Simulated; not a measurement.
# PtO2H, a composed functional: a self-consistent calculation at fixed positions

Program: an electronic-structure code (development build), plane waves with its own PAW datasets. The cell is a known structure type with other elements put in, then strained and with its atoms displaced. It was generated, and needn't be a real material.

## Input

Lengths are in Å, energies in eV and positions fractional. Keys for the starting density, mixing and convergence are left out.

```yaml
crystal:
  lattice:
    - [2.964762, 0.05198, -0.065345]
    - [-1.437365, 2.559227, 0.003249]
    - [-1.569292, 0.782758, 4.919252]
  atoms:
    - { symbol: Pt, position: [0.03486, 0.990126, 0.995861] }
    - { symbol: O, position: [0.423464, 0.562616, 0.244145] }
    - { symbol: O, position: [0.563442, 0.346447, 0.757901] }
    - { symbol: H, position: [0.471139, 0.521508, 0.4754] }
kpoints:
  mp_grid: { grid: [5, 5, 2], shift: [0, 0, 0] }
magnetization:
  spin_polarized: false
scf:
  occupations: { method: gaussian, width: 0.0685 }
hamiltonian:
  pseudopotentials: { kind: paw }
  xc:
    exchange: pbe
    correlation: pbe
    exx: { coeff: 0.191, omega: 0.248 }
basis:
  ecutwfc: 420
```

## Result

The hybrid ran on the mesh above. Its free energy and density were then corrected to a 7×7×4 mesh, by adding the change that a PBE run showed between the two meshes.

- Free energy: -13670.2497 eV per cell, -3417.5624 eV per atom (its zero depends on the PAW datasets)
- Valence electrons: 31
- k-points at the start of the run: 26
- Spin: not polarised

Electrons near each atom are the smooth valence density's integral over a sphere (radii in Å: Pt 1.40, O 0.95, H 0.66). The spheres may overlap, only waves up to 11 Å⁻¹ are summed, and the values aren't ionic charges.

| Atom | Electrons |
|---|---|
| Pt 1 | 17.35 |
| O 2 | 5.80 |
| O 3 | 5.72 |
| H 4 | 0.75 |

Long-wave Fourier components of the smooth valence density, as its integral over the cell times exp(-iG·r), in electrons:

| h k l | d, Å | Re | Im |
|---|---|---|---|
| 0 0 1 | 4.892 | 14.2 | 0.27 |
| 0 1 0 | 2.554 | 2.82 | -1.09 |
| 1 0 0 | 2.547 | 1.39 | -2.34 |
| 1 -1 -1 | 2.506 | 1.51 | -1.16 |
| 1 0 -1 | 2.496 | 12.0 | -1.99 |
| 0 0 2 | 2.446 | 1.52 | 0.67 |
| 0 1 1 | 2.421 | 13.1 | 2.01 |
| 1 -1 0 | 2.375 | 11.6 | -3.01 |
| 0 1 -1 | 2.134 | 3.42 | -1.09 |
| 1 -1 -2 | 2.110 | 3.79 | -1.58 |
| 1 0 1 | 2.079 | 4.20 | -1.33 |
| 1 0 -2 | 1.998 | 11.4 | -1.38 |
| 0 1 2 | 1.919 | 10.1 | 1.82 |
| 1 -1 1 | 1.893 | 10.3 | -2.88 |

This state isn't known to be the ground state.
